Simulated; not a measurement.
# PbPt3, LDA: a self-consistent calculation at fixed positions

Program: an electronic-structure code (development build), plane waves with its own PAW datasets. The cell matches entry 1538799 of the Crystallography Open Database, at 1.042 times its volume per atom.

## Input

Lengths are in Å, energies in eV and positions fractional. Keys for the starting density, mixing and convergence are left out.

```yaml
crystal:
  lattice:
    - [4.10132032, 0.0, 0.0]
    - [0.0, 4.10132032, 0.0]
    - [0.0, 0.0, 4.10132032]
  atoms:
    - { symbol: Pb, position: [0.0, 0.0, 0.0] }
    - { symbol: Pt, position: [0.0, 0.5, 0.5] }
    - { symbol: Pt, position: [0.5, 0.0, 0.5] }
    - { symbol: Pt, position: [0.5, 0.5, 0.0] }
kpoints:
  mp_grid: { grid: [5, 5, 5], shift: [0.0, 0.0, 0.0] }
magnetization:
  spin_polarized: false
scf:
  occupations: { method: fermi_dirac, width: 0.0894 }
  lower_state_search: "off"
hamiltonian:
  pseudopotentials: { kind: paw }
  xc: lda
basis:
  ecutwfc: 420
```

## Result

- Free energy: -48337.5715 eV per cell, -12084.3929 eV per atom (its zero depends on the PAW datasets)
- Energy extrapolated to zero smearing: -48337.5525 eV per cell
- Valence electrons: 68
- k-points at the start of the run: 10
- Spin: not polarised

Electrons near each atom are the smooth valence density's integral over a sphere (radii in Å: Pb 1.40, Pt 1.40). The spheres may overlap, only waves up to 11 Å⁻¹ are summed, and the values aren't ionic charges.

| Atom | Electrons |
|---|---|
| Pb 1 | 12.17 |
| Pt 2 | 16.96 |
| Pt 3 | 16.96 |
| Pt 4 | 16.96 |

Long-wave Fourier components of the smooth valence density, as its integral over the cell times exp(-iG·r), in electrons:

| h k l | d, Å | Re | Im |
|---|---|---|---|
| 0 0 1 | 4.101 | -3.92 | 0.00 |
| 0 1 0 | 4.101 | -3.92 | 0.00 |
| 1 0 0 | 4.101 | -3.92 | 0.00 |
| 0 1 1 | 2.900 | -3.32 | 0.00 |
| 0 1 -1 | 2.900 | -3.32 | 0.00 |
| 1 0 1 | 2.900 | -3.32 | 0.00 |
| 1 0 -1 | 2.900 | -3.32 | 0.00 |
| 1 1 0 | 2.900 | -3.32 | 0.00 |
| 1 -1 0 | 2.900 | -3.32 | 0.00 |
| 1 1 1 | 2.368 | 30.4 | 0.00 |
| 1 1 -1 | 2.368 | 30.4 | 0.00 |
| 1 -1 1 | 2.368 | 30.4 | 0.00 |
| 1 -1 -1 | 2.368 | 30.4 | 0.00 |
| 0 0 2 | 2.051 | 24.4 | 0.00 |

This state isn't known to be the ground state.
